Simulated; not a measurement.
# BaCoO3, r2SCAN with spin-orbit coupling: a self-consistent calculation at fixed positions

Program: an electronic-structure code (development build), plane waves with its own PAW datasets. The cell is a known structure type with other elements put in, at an estimated volume. It was generated, and needn't be a real material.

## Input

Lengths are in Å, energies in eV and positions fractional. Keys for the starting density, mixing and convergence are left out.

```yaml
crystal:
  lattice:
    - [3.94594, 0.0, 0.0]
    - [0.0, 3.94594, 0.0]
    - [0.0, 0.0, 3.94594]
  atoms:
    - { symbol: Ba, position: [0.5, 0.5, 0.5] }
    - { symbol: Co, position: [0.0, 0.0, 0.0], spin: 3, spin_axis: [0.0, 0.0, 1.0] }
    - { symbol: O, position: [0.0, 0.0, 0.5] }
    - { symbol: O, position: [0.5, 0.0, 0.0] }
    - { symbol: O, position: [0.0, 0.5, 0.0] }
kpoints:
  mp_grid: { grid: [5, 5, 5], shift: [0.0, 0.0, 0.0] }
magnetization:
  noncollinear: true
  spin_orbit: true
scf:
  occupations: { method: fermi_dirac }
hamiltonian:
  pseudopotentials: { kind: paw_fr }
  xc: r2scan
basis:
  ecutwfc: 500
```

## Result

- Free energy: -12788.3736 eV per cell, -2557.6747 eV per atom (its zero depends on the PAW datasets)
- Energy extrapolated to zero smearing: -12788.3291 eV per cell
- Valence electrons: 45
- k-points at the start of the run: 18
- Spin: spinor wavefunctions
- Total spin moment of the cell: about (0.0, 0.0, 3.4) μB

Electrons near each atom are the smooth valence density's integral over a sphere (radii in Å: Ba 1.40, Co 1.39, O 0.95). The spheres may overlap, only waves up to 11 Å⁻¹ are summed, and the values aren't ionic charges. The spin moments are the program's own, under a smooth weight round each atom that overlaps its neighbours', so an atom can show some of a neighbour's spin and they needn't add up to the total.

| Atom | Electrons | Spin moment (x, y, z), μB |
|---|---|---|
| Ba 1 | 7.43 | 0.00, 0.00, 0.02 |
| Co 2 | 17.06 | 0.00, 0.00, 2.51 |
| O 3 | 5.65 | 0.00, 0.00, 0.43 |
| O 4 | 5.65 | 0.00, 0.00, 0.43 |
| O 5 | 5.65 | 0.00, 0.00, 0.43 |

Long-wave Fourier components of the smooth valence density, as the integral over the cell of the density times exp(-iG·r), in electrons:

| h k l | d, Å | Re | Im |
|---|---|---|---|
| 0 0 1 | 3.946 | 13.7 | 0.00 |
| 0 1 0 | 3.946 | 13.7 | 0.00 |
| 1 0 0 | 3.946 | 13.7 | 0.00 |
| 0 1 1 | 2.790 | 10.5 | 0.00 |
| 0 1 -1 | 2.790 | 10.5 | 0.00 |
| 1 0 1 | 2.790 | 10.5 | 0.00 |
| 1 0 -1 | 2.790 | 10.5 | 0.00 |
| 1 1 0 | 2.790 | 10.5 | 0.00 |
| 1 -1 0 | 2.790 | 10.5 | 0.00 |
| 1 1 1 | 2.278 | -1.88 | 0.00 |
| 1 1 -1 | 2.278 | -1.88 | 0.00 |
| 1 -1 1 | 2.278 | -1.88 | 0.00 |
| 1 -1 -1 | 2.278 | -1.88 | 0.00 |
| 0 0 2 | 1.973 | 19.1 | 0.00 |

This state isn't known to be the ground state.
